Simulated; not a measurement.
# Cu2Na2N2, a composed functional: a self-consistent calculation at fixed positions

Program: an electronic-structure code (development build), plane waves with its own PAW datasets. The cell is a known structure type with other elements put in, at an estimated volume. It was generated, and needn't be a real material.

## Input

Lengths are in Å, energies in eV and positions fractional. Keys for the starting density, mixing and convergence are left out.

```yaml
crystal:
  lattice:
    - [1.54126, 2.669537, 0.0]
    - [-1.54126, 2.669537, 0.0]
    - [0.0, 0.0, 10.080617]
  atoms:
    - { symbol: Cu, position: [0.0, 0.0, 4.0e-05], spin: 1.0 }
    - { symbol: Cu, position: [0.0, 0.0, 0.50004], spin: -1.0 }
    - { symbol: Na, position: [0.3333, 0.3334, 0.2466] }
    - { symbol: Na, position: [0.6666, 0.6667, 0.7466] }
    - { symbol: "N", position: [0.6667, 0.6666, 0.098] }
    - { symbol: "N", position: [0.3334, 0.3333, 0.598] }
kpoints:
  mp_grid: { grid: [7, 7, 2], shift: [0, 0, 0] }
magnetization:
  spin_polarized: true
scf:
  occupations: { method: fermi_dirac, width: 0.1384 }
hamiltonian:
  pseudopotentials: { kind: paw }
  xc: { preset: r2scan0, exx: 0.382 }
basis:
  ecutwfc: 500
```

## Result

- Free energy: -16996.4221 eV per cell, -2832.7370 eV per atom (its zero depends on the PAW datasets)
- Energy extrapolated to zero smearing: -16996.4157 eV per cell
- Valence electrons: 66
- k-points at the start of the run: 50
- Spin: collinear
- Total spin moment of the cell: about 0.1 μB

Electrons near each atom are the smooth valence density's integral over a sphere (radii in Å: Cu 1.40, Na 1.40, N 1.02). The spheres may overlap, only waves up to 11 Å⁻¹ are summed, and the values aren't ionic charges. The spin moments are the program's own, from other spheres that don't overlap.

| Atom | Electrons | Spin moment, μB |
|---|---|---|
| Cu 1 | 18.75 | 0.33 |
| Cu 2 | 18.75 | -0.30 |
| Na 3 | 8.52 | 0.00 |
| Na 4 | 8.52 | 0.00 |
| N 5 | 4.66 | 0.92 |
| N 6 | 4.65 | -0.89 |

Long-wave Fourier components of the smooth valence density, as its integral over the cell times exp(-iG·r), in electrons:

| h k l | d, Å | Re | Im |
|---|---|---|---|
| 0 0 2 | 5.040 | 21.6 | -9.29 |
| 0 0 3 | 3.360 | -0.03 | 0.00 |
| 0 1 0 | 2.670 | 18.1 | 0.01 |
| 1 0 0 | 2.670 | 18.1 | 0.00 |
| 1 1 0 | 2.670 | 18.1 | 0.00 |
| 0 1 1 | 2.581 | -7.84 | 3.93 |
| 0 1 -1 | 2.581 | 7.83 | 3.92 |
| 1 0 1 | 2.581 | -7.84 | 3.92 |
| 1 0 -1 | 2.581 | 7.83 | 3.93 |
| 1 1 1 | 2.581 | 7.83 | -3.92 |
| 1 1 -1 | 2.581 | -7.84 | -3.93 |
| 0 0 4 | 2.520 | 34.6 | -2.18 |
| 0 1 2 | 2.359 | 30.9 | 2.69 |
| 0 1 -2 | 2.359 | 30.9 | -2.69 |

This state isn't known to be the ground state.
